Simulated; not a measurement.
# Ag2O2Ni, r2SCAN with spin-orbit coupling: a self-consistent calculation at fixed positions

Program: an electronic-structure code (development build), plane waves with its own PAW datasets. The cell matches entry 1528977 of the Crystallography Open Database, at 0.999 times its volume per atom.

## Input

Lengths are in Å, energies in eV and positions fractional. Keys for the starting density, mixing and convergence are left out.

```yaml
crystal:
  lattice:
    - [2.913423, 0.0, 0.0]
    - [-1.456711, 2.5231, 0.0]
    - [-1.456711, 0.841033, 8.0266]
  atoms:
    - { symbol: Ag, position: [0.2137, 0.7863, 0.6411] }
    - { symbol: Ag, position: [0.7863, 0.2137, 0.3589] }
    - { symbol: O, position: [0.3762, 0.6238, 0.1286] }
    - { symbol: O, position: [0.6238, 0.3762, 0.8714] }
    - { symbol: Ni, position: [0.0, 0.0, 0.0], spin: 2, spin_axis: [1.0, 0.0, 0.0] }
kpoints:
  mp_grid: { grid: [7, 7, 3], shift: [0.5, 0.5, 0.5] }
magnetization:
  noncollinear: true
  spin_orbit: true
scf:
  occupations: { method: fermi_dirac, width: 0.0229 }
hamiltonian:
  pseudopotentials: { kind: paw_fr }
  xc: r2scan
basis:
  ecutwfc: 500
```

## Result

- Free energy: -22171.2183 eV per cell, -4434.2437 eV per atom (its zero depends on the PAW datasets)
- Energy extrapolated to zero smearing: -22171.2168 eV per cell
- Valence electrons: 68
- k-points at the start of the run: 74
- Spin: spinor wavefunctions
- Total spin moment of the cell: about (1.0, 0.0, 0.0) μB

Electrons near each atom are the smooth valence density's integral over a sphere (radii in Å: Ag 1.40, O 0.95, Ni 1.38). The spheres may overlap, only waves up to 11 Å⁻¹ are summed, and the values aren't ionic charges. The spin moments are the program's own, under a smooth weight round each atom that overlaps its neighbours', so an atom can show some of a neighbour's spin and they needn't add up to the total.

| Atom | Electrons | Spin moment (x, y, z), μB |
|---|---|---|
| Ag 1 | 18.07 | 0.00, 0.00, 0.00 |
| Ag 2 | 18.07 | 0.00, 0.00, 0.00 |
| O 3 | 5.66 | 0.08, 0.00, 0.00 |
| O 4 | 5.66 | 0.08, 0.00, 0.00 |
| Ni 5 | 18.23 | 1.00, 0.00, 0.00 |

Long-wave Fourier components of the smooth valence density, as its integral over the cell times exp(-iG·r), in electrons:

| h k l | d, Å | Re | Im |
|---|---|---|---|
| 0 0 1 | 8.027 | 2.58 | 0.00 |
| 0 0 2 | 4.013 | 8.71 | 0.00 |
| 0 0 3 | 2.675 | 26.9 | 0.00 |
| 0 1 0 | 2.509 | 11.7 | 0.00 |
| 1 0 0 | 2.509 | 11.7 | 0.00 |
| 1 -1 -1 | 2.509 | 11.7 | 0.00 |
| 0 1 1 | 2.470 | -7.01 | 0.00 |
| 1 0 -1 | 2.470 | -7.01 | 0.00 |
| 1 -1 0 | 2.470 | -7.01 | 0.00 |
| 0 1 -1 | 2.327 | 16.8 | 0.00 |
| 1 0 1 | 2.327 | 16.8 | 0.00 |
| 1 -1 -2 | 2.327 | 16.8 | 0.00 |
| 0 1 2 | 2.235 | 34.0 | 0.00 |
| 1 0 -2 | 2.235 | 34.0 | 0.00 |

This state isn't known to be the ground state.
